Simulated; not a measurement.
# Re, HSE06: a self-consistent calculation at fixed positions

Program: an electronic-structure code (development build), plane waves with its own PAW datasets. The cell is a known structure type with other elements put in, then strained and with its atoms displaced. It was generated, and needn't be a real material.

## Input

Lengths are in Å, energies in eV and positions fractional. Keys for the starting density, mixing and convergence are left out.

```yaml
crystal:
  lattice:
    - [-0.009776, 1.894336, 1.889821]
    - [1.890492, -0.002882, 1.882927]
    - [1.89849, 1.895441, -0.01088]
  atoms:
    - { symbol: Re, position: [0.01973, 0.949861, 0.120456] }
kpoints:
  mp_grid: { grid: [5, 5, 5], shift: [0, 0, 0] }
magnetization:
  spin_polarized: false
scf:
  occupations: { method: gaussian, width: 0.2348 }
hamiltonian:
  pseudopotentials: { kind: paw }
  xc: hse06
basis:
  ecutwfc: 420
```

## Result

The hybrid ran on the mesh above. Its free energy and density were then corrected to a 8×8×8 mesh, by adding the change that a PBE run showed between the two meshes.

- Free energy: -10868.9082 eV per cell, -10868.9082 eV per atom (its zero depends on the PAW datasets)
- Valence electrons: 15
- k-points at the start of the run: 63
- Spin: not polarised

Electrons near each atom are the smooth valence density's integral over a sphere (radii in Å: Re 1.40). The spheres may overlap, only waves up to 11 Å⁻¹ are summed, and the values aren't ionic charges.

| Atom | Electrons |
|---|---|
| Re 1 | 14.25 |

Long-wave Fourier components of the smooth valence density, as its integral over the cell times exp(-iG·r), in electrons:

| h k l | d, Å | Re | Im |
|---|---|---|---|
| 0 0 1 | 2.197 | 3.88 | -3.66 |
| 1 0 0 | 2.195 | 5.28 | -0.66 |
| 0 1 0 | 2.184 | 5.01 | 1.63 |
| 1 1 1 | 2.180 | 4.44 | -2.82 |
| 0 1 1 | 1.899 | 3.63 | -1.72 |
| 1 0 1 | 1.896 | 2.55 | -3.09 |
| 1 1 0 | 1.892 | 3.92 | 0.76 |
| 1 0 -1 | 1.347 | 1.30 | 0.95 |
| 1 -1 0 | 1.343 | 1.44 | -0.68 |
| 1 1 2 | 1.341 | 0.39 | -1.54 |
| 0 1 -1 | 1.341 | 0.76 | 1.40 |
| 2 1 1 | 1.338 | 1.22 | -1.00 |
| 1 2 1 | 1.334 | 1.51 | -0.39 |
| 1 -1 -1 | 1.148 | 0.67 | 0.22 |

This state isn't known to be the ground state.
